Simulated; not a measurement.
# Dy2Ni4, PBE +U: a self-consistent calculation at fixed positions

Program: an electronic-structure code (development build), plane waves with its own PAW datasets. The cell is strained, with displaced atoms. It was generated, and needn't be a real material.

## Input

Lengths are in Å, energies in eV and positions fractional. Keys for the starting density, mixing and convergence are left out.

```yaml
crystal:
  lattice:
    - [-0.097194, 3.515939, 3.757707]
    - [3.559241, -0.029805, 3.690318]
    - [3.593122, 3.482431, -0.063685]
  atoms:
    - { symbol: Dy, position: [0.994021, 0.00338, 0.986686], spin: 5.0 }
    - { symbol: Dy, position: [0.29891, 0.180817, 0.240809], spin: -5.0 }
    - { symbol: Ni, position: [0.658103, 0.61321, 0.637385], spin: 2.0 }
    - { symbol: Ni, position: [0.130669, 0.672741, 0.610087], spin: -2.0 }
    - { symbol: Ni, position: [0.680566, 0.575431, 0.156102], spin: 2.0 }
    - { symbol: Ni, position: [0.589091, 0.18568, 0.67244], spin: -2.0 }
kpoints:
  mp_grid: { grid: [4, 4, 4], shift: [0.5, 0.5, 0.5] }
magnetization:
  spin_polarized: true
scf:
  occupations: { method: methfessel_paxton, width: 0.0209 }
hamiltonian:
  pseudopotentials: { kind: paw }
  xc: pbe
  hubbard:
    projectors: all-electron-ortho-atomic
    sites:
      - { species: Dy, l: f, u_eff: 2.58 }
      - { species: Ni, l: d, u_eff: 3.71 }
basis:
  ecutwfc: 420
```

## Result

- Free energy: -44562.9923 eV per cell, -7427.1654 eV per atom (its zero depends on the PAW datasets)
- Energy extrapolated to zero smearing: -44562.9924 eV per cell
- Valence electrons: 112
- k-points at the start of the run: 32
- Spin: collinear
- Total spin moment of the cell: about -0.1 μB

Electrons near each atom are the smooth valence density's integral over a sphere (radii in Å: Dy 1.40, Ni 1.38). The spheres may overlap, only waves up to 11 Å⁻¹ are summed, and the values aren't ionic charges. The spin moments are the program's own, from other spheres that don't overlap.

| Atom | Electrons | Spin moment, μB |
|---|---|---|
| Dy 1 | 17.92 | 4.90 |
| Dy 2 | 17.98 | -4.90 |
| Ni 3 | 17.78 | -0.02 |
| Ni 4 | 17.75 | 0.00 |
| Ni 5 | 17.73 | 0.00 |
| Ni 6 | 17.86 | 0.00 |

Long-wave Fourier components of the smooth valence density, as its integral over the cell times exp(-iG·r), in electrons:

| h k l | d, Å | Re | Im |
|---|---|---|---|
| 1 0 0 | 4.263 | -7.00 | 10.0 |
| 0 0 1 | 4.209 | -4.60 | 8.62 |
| 0 1 0 | 4.164 | -5.07 | 2.57 |
| 1 1 1 | 4.116 | -15.8 | 3.64 |
| 1 1 0 | 3.754 | 4.81 | -2.49 |
| 0 1 1 | 3.623 | 6.16 | -8.91 |
| 1 0 1 | 3.514 | 1.84 | 3.59 |
| 1 0 -1 | 2.654 | 20.3 | 3.84 |
| 2 1 1 | 2.566 | 21.0 | -1.01 |
| 0 1 -1 | 2.565 | 21.7 | -5.13 |
| 1 2 1 | 2.562 | 22.4 | 12.8 |
| 1 -1 0 | 2.545 | 18.5 | -28.3 |
| 1 1 2 | 2.500 | 19.2 | 2.94 |
| 2 1 0 | 2.269 | 35.7 | 15.6 |

This state isn't known to be the ground state. An open f shell has many self-consistent states, and a run often ends in a higher one.
